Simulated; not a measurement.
# O2SeSm2, PBE: a self-consistent calculation at fixed positions

Program: an electronic-structure code (development build), plane waves with its own PAW datasets. The cell matches entry 2310834 of the Crystallography Open Database, at 0.980 times its volume per atom.

## Input

Lengths are in Å, energies in eV and positions fractional. Keys for the starting density, mixing and convergence are left out.

```yaml
crystal:
  lattice:
    - [3.89024, 0.0, 0.0]
    - [-1.94512, 3.369051, 0.0]
    - [0.0, 0.0, 6.866532]
  atoms:
    - { symbol: O, position: [0.3333, 0.6667, 0.62] }
    - { symbol: O, position: [0.6667, 0.3333, 0.38] }
    - { symbol: Se, position: [0.0, 0.0, 0.0] }
    - { symbol: Sm, position: [0.3333, 0.6667, 0.29] }
    - { symbol: Sm, position: [0.6667, 0.3333, 0.71] }
kpoints:
  mp_grid: { grid: [5, 5, 3], shift: [0.0, 0.0, 0.0] }
magnetization:
  spin_polarized: false
scf:
  occupations: { method: fermi_dirac }
  lower_state_search: "off"
hamiltonian:
  pseudopotentials: { kind: paw }
  xc: pbe
basis:
  ecutwfc: 420
```

## Result

- Free energy: -23093.7091 eV per cell, -4618.7418 eV per atom (its zero depends on the PAW datasets)
- Energy extrapolated to zero smearing: -23093.0118 eV per cell
- Valence electrons: 60
- k-points at the start of the run: 24
- Spin: not polarised

Electrons near each atom are the smooth valence density's integral over a sphere (radii in Å: O 0.95, Se 1.40, Sm 1.40). The spheres may overlap, only waves up to 11 Å⁻¹ are summed, and the values aren't ionic charges.

| Atom | Electrons |
|---|---|
| O 1 | 5.68 |
| O 2 | 5.68 |
| Se 3 | 15.13 |
| Sm 4 | 13.80 |
| Sm 5 | 13.80 |

Long-wave Fourier components of the smooth valence density, as its integral over the cell times exp(-iG·r), in electrons:

| h k l | d, Å | Re | Im |
|---|---|---|---|
| 0 0 1 | 6.867 | -0.42 | 0.00 |
| 0 0 2 | 3.433 | -4.62 | 0.00 |
| 0 1 0 | 3.369 | -2.77 | 0.00 |
| 1 0 0 | 3.369 | -2.77 | 0.00 |
| 1 -1 0 | 3.369 | -2.79 | 0.00 |
| 0 1 1 | 3.025 | 25.8 | 0.00 |
| 0 1 -1 | 3.025 | 7.28 | 0.00 |
| 1 0 1 | 3.025 | 7.28 | 0.00 |
| 1 0 -1 | 3.025 | 25.8 | 0.00 |
| 1 -1 1 | 3.025 | 25.8 | 0.00 |
| 1 -1 -1 | 3.025 | 7.29 | 0.00 |
| 0 1 2 | 2.405 | 15.8 | 0.00 |
| 0 1 -2 | 2.405 | 14.0 | 0.00 |
| 1 0 2 | 2.405 | 14.0 | 0.00 |

This state isn't known to be the ground state.
